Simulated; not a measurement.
# La4Ni2O8, r2SCAN +U: a self-consistent calculation at fixed positions

Program: an electronic-structure code (development build), plane waves with its own PAW datasets. The cell is strained, with displaced atoms. It was generated, and needn't be a real material.

## Input

Lengths are in Å, energies in eV and positions fractional. Keys for the starting density, mixing and convergence are left out.

```yaml
crystal:
  lattice:
    - [-5.597425, -0.178959, 0.062477]
    - [-0.182098, -5.496474, -0.019392]
    - [2.726902, 0.111384, 6.254784]
  atoms:
    - { symbol: La, position: [0.358253, 0.015274, 0.722524] }
    - { symbol: La, position: [0.860824, 0.483821, 0.727086] }
    - { symbol: La, position: [0.633002, 0.996443, 0.27969] }
    - { symbol: La, position: [0.141808, 0.506433, 0.269254] }
    - { symbol: Ni, position: [5.6e-05, 0.006014, 0.998776] }
    - { symbol: Ni, position: [0.505466, 0.495973, 0.002875] }
    - { symbol: O, position: [0.750662, 0.750283, 0.987482] }
    - { symbol: O, position: [0.753939, 0.25131, 0.009689] }
    - { symbol: O, position: [0.266073, 0.243965, 0.016505] }
    - { symbol: O, position: [0.232958, 0.742263, 0.987548] }
    - { symbol: O, position: [0.171359, 0.95352, 0.351801] }
    - { symbol: O, position: [0.685993, 0.546501, 0.35809] }
    - { symbol: O, position: [0.824523, 0.050373, 0.642371] }
    - { symbol: O, position: [0.321139, 0.453881, 0.638434] }
kpoints:
  mp_grid: { grid: [4, 4, 3], shift: [0.0, 0.0, 0.5] }
magnetization:
  spin_polarized: false
scf:
  occupations: { method: fermi_dirac }
  lower_state_search: "off"
hamiltonian:
  pseudopotentials: { kind: paw }
  xc: r2scan
  hubbard:
    projectors: all-electron-ortho-atomic
    sites: [{ species: Ni, l: d, u_eff: 3.75 }]
basis:
  ecutwfc: 500
```

## Result

- Free energy: -41313.2749 eV per cell, -2950.9482 eV per atom (its zero depends on the PAW datasets)
- Energy extrapolated to zero smearing: -41313.2442 eV per cell
- Valence electrons: 128
- k-points at the start of the run: 26
- Spin: not polarised

Electrons near each atom are the smooth valence density's integral over a sphere (radii in Å: La 1.40, Ni 1.38, O 0.95). The spheres may overlap, only waves up to 11 Å⁻¹ are summed, and the values aren't ionic charges.

| Atom | Electrons |
|---|---|
| La 1 | 8.18 |
| La 2 | 8.21 |
| La 3 | 8.19 |
| La 4 | 8.21 |
| Ni 5 | 18.16 |
| Ni 6 | 18.10 |
| O 7 | 5.73 |
| O 8 | 5.78 |
| O 9 | 5.76 |
| O 10 | 5.75 |
| O 11 | 5.66 |
| O 12 | 5.65 |
| O 13 | 5.68 |
| O 14 | 5.65 |

Eigenvalues of the Hubbard occupation matrices (for one spin):

- Ni 5 3d: 0.33 0.94 0.98 0.99 0.99
- Ni 6 3d: 0.33 0.95 0.98 0.99 0.99

Long-wave Fourier components of the smooth valence density, as its integral over the cell times exp(-iG·r), in electrons:

| h k l | d, Å | Re | Im |
|---|---|---|---|
| 0 0 1 | 6.285 | 36.6 | -0.44 |
| 0 1 0 | 5.488 | -0.18 | -2.16 |
| 1 0 0 | 5.150 | 0.58 | 0.44 |
| 1 0 -1 | 5.063 | 0.92 | -0.25 |
| 0 1 -1 | 4.150 | -5.20 | -0.97 |
| 0 1 1 | 4.117 | 4.42 | -0.37 |
| 1 1 0 | 3.866 | 24.0 | 0.18 |
| 1 1 -1 | 3.842 | 23.2 | -0.13 |
| 1 -1 0 | 3.653 | 23.9 | -1.48 |
| 1 -1 -1 | 3.611 | 23.9 | -1.05 |
| 1 0 1 | 3.390 | -0.11 | 0.74 |
| 1 0 -2 | 3.316 | 1.14 | 0.08 |
| 0 0 2 | 3.142 | 25.4 | -0.55 |
| 1 1 1 | 2.927 | 23.2 | 0.33 |

This state isn't known to be the ground state.
